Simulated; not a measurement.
# La2, r2SCAN: a self-consistent calculation at fixed positions

Program: an electronic-structure code (development build), plane waves with its own PAW datasets. The cell is a known structure type with other elements put in, then strained and with its atoms displaced. It was generated, and needn't be a real material.

## Input

Lengths are in Å, energies in eV and positions fractional. Keys for the starting density, mixing and convergence are left out.

```yaml
crystal:
  lattice:
    - [1.932154, 3.389885, 0.037762]
    - [-2.001486, 3.429913, -0.072985]
    - [0.175693, -0.032262, 5.976621]
  atoms:
    - { symbol: La, position: [0.300351, 0.323045, 0.227941] }
    - { symbol: La, position: [0.477379, 0.731319, 0.718461] }
kpoints:
  mp_grid: { grid: [5, 5, 3], shift: [0.0, 0.0, 0.0] }
magnetization:
  spin_polarized: false
scf:
  occupations: { method: gaussian, width: 0.2933 }
  lower_state_search: "off"
hamiltonian:
  pseudopotentials: { kind: paw }
  xc: r2scan
basis:
  ecutwfc: 500
```

## Result

- Free energy: -12529.3023 eV per cell, -6264.6512 eV per atom (its zero depends on the PAW datasets)
- Energy extrapolated to zero smearing: -12529.2268 eV per cell
- Valence electrons: 22
- k-points at the start of the run: 38
- Spin: not polarised

Electrons near each atom are the smooth valence density's integral over a sphere (radii in Å: La 1.40). The spheres may overlap, only waves up to 11 Å⁻¹ are summed, and the values aren't ionic charges.

| Atom | Electrons |
|---|---|
| La 1 | 8.21 |
| La 2 | 8.21 |

Long-wave Fourier components of the smooth valence density, as its integral over the cell times exp(-iG·r), in electrons:

| h k l | d, Å | Re | Im |
|---|---|---|---|
| 0 0 1 | 5.969 | -0.49 | -0.08 |
| 0 1 0 | 3.433 | -2.71 | 0.47 |
| 1 1 0 | 3.409 | -2.19 | -1.28 |
| 1 0 0 | 3.375 | -6.12 | -5.14 |
| 0 1 -1 | 3.050 | 7.31 | -2.58 |
| 1 0 1 | 2.995 | -2.52 | -2.97 |
| 0 0 2 | 2.985 | -7.26 | -2.54 |
| 1 1 -1 | 2.973 | -6.88 | -2.58 |
| 1 1 1 | 2.948 | 5.64 | 4.71 |
| 0 1 1 | 2.908 | -7.03 | 0.02 |
| 1 0 -1 | 2.883 | 3.49 | 2.04 |
| 0 1 -2 | 2.316 | 0.97 | -0.54 |
| 1 0 2 | 2.287 | 2.04 | 3.43 |
| 1 1 -2 | 2.256 | 1.39 | 0.27 |

This state isn't known to be the ground state.
